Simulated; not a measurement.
# DyPd3, a composed functional: a self-consistent calculation at fixed positions

Program: an electronic-structure code (development build), plane waves with its own PAW datasets. The cell is a known structure type with other elements put in, at an estimated volume. It was generated, and needn't be a real material.

## Input

Lengths are in Å, energies in eV and positions fractional. Keys for the starting density, mixing and convergence are left out.

```yaml
crystal:
  lattice:
    - [4.01901185, 0.0, 0.0]
    - [0.0, 4.01901185, 0.0]
    - [0.0, 0.0, 4.01901185]
  atoms:
    - { symbol: Dy, position: [0.0, 0.0, 0.0], spin: 5.0 }
    - { symbol: Pd, position: [0.0, 0.5, 0.5], spin: 1.0 }
    - { symbol: Pd, position: [0.5, 0.0, 0.5], spin: 1.0 }
    - { symbol: Pd, position: [0.5, 0.5, 0.0], spin: 1.0 }
kpoints:
  mp_grid: { grid: [5, 5, 5], shift: [0, 0, 0] }
magnetization:
  spin_polarized: true
scf:
  occupations: { method: gaussian, width: 0.104 }
hamiltonian:
  pseudopotentials: { kind: paw }
  xc:
    exchange: pbe
    correlation: pbe
    exx: { coeff: 0.223, omega: 0.193 }
basis:
  ecutwfc: 420
```

## Result

- Free energy: -31535.0561 eV per cell, -7883.7640 eV per atom (its zero depends on the PAW datasets)
- Energy extrapolated to zero smearing: -31535.0519 eV per cell
- Valence electrons: 74
- k-points at the start of the run: 10
- Spin: collinear
- Total spin moment of the cell: about 5.1 μB

Electrons near each atom are the smooth valence density's integral over a sphere (radii in Å: Dy 1.40, Pd 1.40). The spheres may overlap, only waves up to 11 Å⁻¹ are summed, and the values aren't ionic charges. The spin moments are the program's own, from other spheres that don't overlap.

| Atom | Electrons | Spin moment, μB |
|---|---|---|
| Dy 1 | 17.94 | 5.01 |
| Pd 2 | 17.50 | 0.00 |
| Pd 3 | 17.50 | 0.00 |
| Pd 4 | 17.50 | 0.00 |

Long-wave Fourier components of the smooth valence density, as its integral over the cell times exp(-iG·r), in electrons:

| h k l | d, Å | Re | Im |
|---|---|---|---|
| 0 0 1 | 4.019 | 0.84 | 0.00 |
| 0 1 0 | 4.019 | 0.83 | 0.00 |
| 1 0 0 | 4.019 | 0.83 | 0.00 |
| 0 1 1 | 2.842 | 0.83 | 0.00 |
| 0 1 -1 | 2.842 | 0.83 | 0.00 |
| 1 0 1 | 2.842 | 0.83 | 0.00 |
| 1 0 -1 | 2.842 | 0.83 | 0.00 |
| 1 1 0 | 2.842 | 0.82 | 0.00 |
| 1 -1 0 | 2.842 | 0.82 | 0.00 |
| 1 1 1 | 2.320 | 37.2 | 0.00 |
| 1 1 -1 | 2.320 | 37.2 | 0.00 |
| 1 -1 1 | 2.320 | 37.2 | 0.00 |
| 1 -1 -1 | 2.320 | 37.2 | 0.00 |
| 0 0 2 | 2.010 | 31.0 | 0.00 |

This state isn't known to be the ground state. An open f shell has many self-consistent states, and a run often ends in a higher one.
